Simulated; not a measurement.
# CaAl2Bi2, PBE: a self-consistent calculation at fixed positions

Program: an electronic-structure code (development build), plane waves with its own PAW datasets. The cell is a known structure type with other elements put in, then strained and with its atoms displaced. It was generated, and needn't be a real material.

## Input

Lengths are in Å, energies in eV and positions fractional. Keys for the starting density, mixing and convergence are left out.

```yaml
crystal:
  lattice:
    - [4.683152, -0.037063, -0.154947]
    - [-2.373674, 4.247235, 0.190409]
    - [-0.25098, 0.21123, 7.693406]
  atoms:
    - { symbol: Ca, position: [0.019449, 0.994179, 0.981285] }
    - { symbol: Al, position: [0.278826, 0.670437, 0.605364] }
    - { symbol: Al, position: [0.661182, 0.359126, 0.371836] }
    - { symbol: Bi, position: [0.318678, 0.692252, 0.2137] }
    - { symbol: Bi, position: [0.716681, 0.339639, 0.768207] }
kpoints:
  mp_grid: { grid: [5, 4, 3], shift: [0.5, 0.0, 0.5] }
magnetization:
  spin_polarized: false
scf:
  occupations: { method: fermi_dirac }
  lower_state_search: "off"
hamiltonian:
  pseudopotentials: { kind: paw }
  xc: pbe
basis:
  ecutwfc: 420
```

## Result

- Free energy: -27684.7072 eV per cell, -5536.9414 eV per atom (its zero depends on the PAW datasets)
- Energy extrapolated to zero smearing: -27684.6628 eV per cell
- Valence electrons: 46
- k-points at the start of the run: 31
- Spin: not polarised

Electrons near each atom are the smooth valence density's integral over a sphere (radii in Å: Ca 1.40, Al 1.40, Bi 1.40). The spheres may overlap, only waves up to 11 Å⁻¹ are summed, and the values aren't ionic charges.

| Atom | Electrons |
|---|---|
| Ca 1 | 8.45 |
| Al 2 | 1.83 |
| Al 3 | 1.78 |
| Bi 4 | 12.94 |
| Bi 5 | 12.98 |

Long-wave Fourier components of the smooth valence density, as its integral over the cell times exp(-iG·r), in electrons:

| h k l | d, Å | Re | Im |
|---|---|---|---|
| 0 0 1 | 7.673 | 9.87 | 1.05 |
| 0 1 0 | 4.224 | -3.76 | 1.33 |
| 1 -1 0 | 4.113 | -9.24 | -1.31 |
| 1 0 0 | 4.069 | -0.46 | -0.26 |
| 0 0 2 | 3.836 | -11.9 | -0.53 |
| 0 1 1 | 3.787 | 22.0 | 0.32 |
| 1 -1 -1 | 3.758 | -7.70 | -0.35 |
| 1 0 -1 | 3.641 | 22.1 | -4.42 |
| 0 1 -1 | 3.619 | -9.84 | 2.06 |
| 1 0 1 | 3.549 | -10.6 | 1.34 |
| 1 -1 1 | 3.506 | 16.5 | 0.13 |
| 1 -1 -2 | 2.930 | 10.9 | -3.04 |
| 0 1 2 | 2.918 | 16.9 | 1.65 |
| 1 0 -2 | 2.835 | 14.5 | -3.84 |

This state isn't known to be the ground state.
